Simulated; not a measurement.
# SrTiO3, a composed functional: a self-consistent calculation at fixed positions

Program: an electronic-structure code (development build), plane waves with its own PAW datasets. The cell is strained, with displaced atoms. It was generated, and needn't be a real material.

## Input

Lengths are in Å, energies in eV and positions fractional. Keys for the starting density, mixing and convergence are left out.

```yaml
crystal:
  lattice:
    - [3.689844, -0.031413, -0.04005]
    - [-0.031413, 3.812076, 0.066011]
    - [-0.04005, 0.066011, 3.749991]
  atoms:
    - { symbol: Sr, position: [0.504059, 0.545984, 0.533168] }
    - { symbol: Ti, position: [0.053819, 0.984099, 0.978921], spin: 1.0 }
    - { symbol: O, position: [0.535283, 0.954001, 0.93169] }
    - { symbol: O, position: [0.952493, 0.483357, 0.104372] }
    - { symbol: O, position: [0.995813, 0.999338, 0.436285] }
kpoints:
  mp_grid: { grid: [3, 3, 3], shift: [0, 0, 0] }
magnetization:
  spin_polarized: true
scf:
  occupations: { method: fermi_dirac, width: 0.0202 }
hamiltonian:
  pseudopotentials: { kind: paw }
  xc: { exchange: pbesol, correlation: pbesol, exx: { coeff: 0.368 } }
basis:
  ecutwfc: 420
```

## Result

The hybrid ran on the mesh above. Its free energy and density were then corrected to a 5×5×5 mesh, by adding the change that a PBEsol run showed between the two meshes.

- Free energy: -7699.1409 eV per cell, -1539.8282 eV per atom (its zero depends on the PAW datasets)
- Valence electrons: 40
- k-points at the start of the run: 14
- Spin: collinear, with every site's spin moment under 0.01 μB

Electrons near each atom are the smooth valence density's integral over a sphere (radii in Å: Sr 1.40, Ti 1.40, O 0.95). The spheres may overlap, only waves up to 11 Å⁻¹ are summed, and the values aren't ionic charges.

| Atom | Electrons |
|---|---|
| Sr 1 | 8.31 |
| Ti 2 | 12.71 |
| O 3 | 5.94 |
| O 4 | 5.81 |
| O 5 | 5.90 |

Long-wave Fourier components of the smooth valence density, as its integral over the cell times exp(-iG·r), in electrons:

| h k l | d, Å | Re | Im |
|---|---|---|---|
| 0 1 0 | 3.810 | 7.50 | 3.52 |
| 0 0 1 | 3.748 | 6.42 | -0.70 |
| 1 0 0 | 3.689 | 6.88 | 0.17 |
| 0 1 1 | 2.719 | 5.62 | 2.94 |
| 1 -1 0 | 2.672 | 6.09 | -0.40 |
| 1 0 -1 | 2.657 | 4.82 | 5.35 |
| 1 1 0 | 2.629 | 6.10 | -4.51 |
| 0 1 -1 | 2.627 | 7.53 | -2.37 |
| 1 0 1 | 2.602 | 5.98 | -6.20 |
| 1 -1 -1 | 2.217 | -5.79 | -2.70 |
| 1 1 1 | 2.161 | -6.58 | -1.41 |
| 1 1 -1 | 2.143 | -5.89 | -2.12 |
| 1 -1 1 | 2.136 | -7.22 | -1.33 |
| 0 2 0 | 1.905 | 14.2 | 2.01 |

This state isn't known to be the ground state.
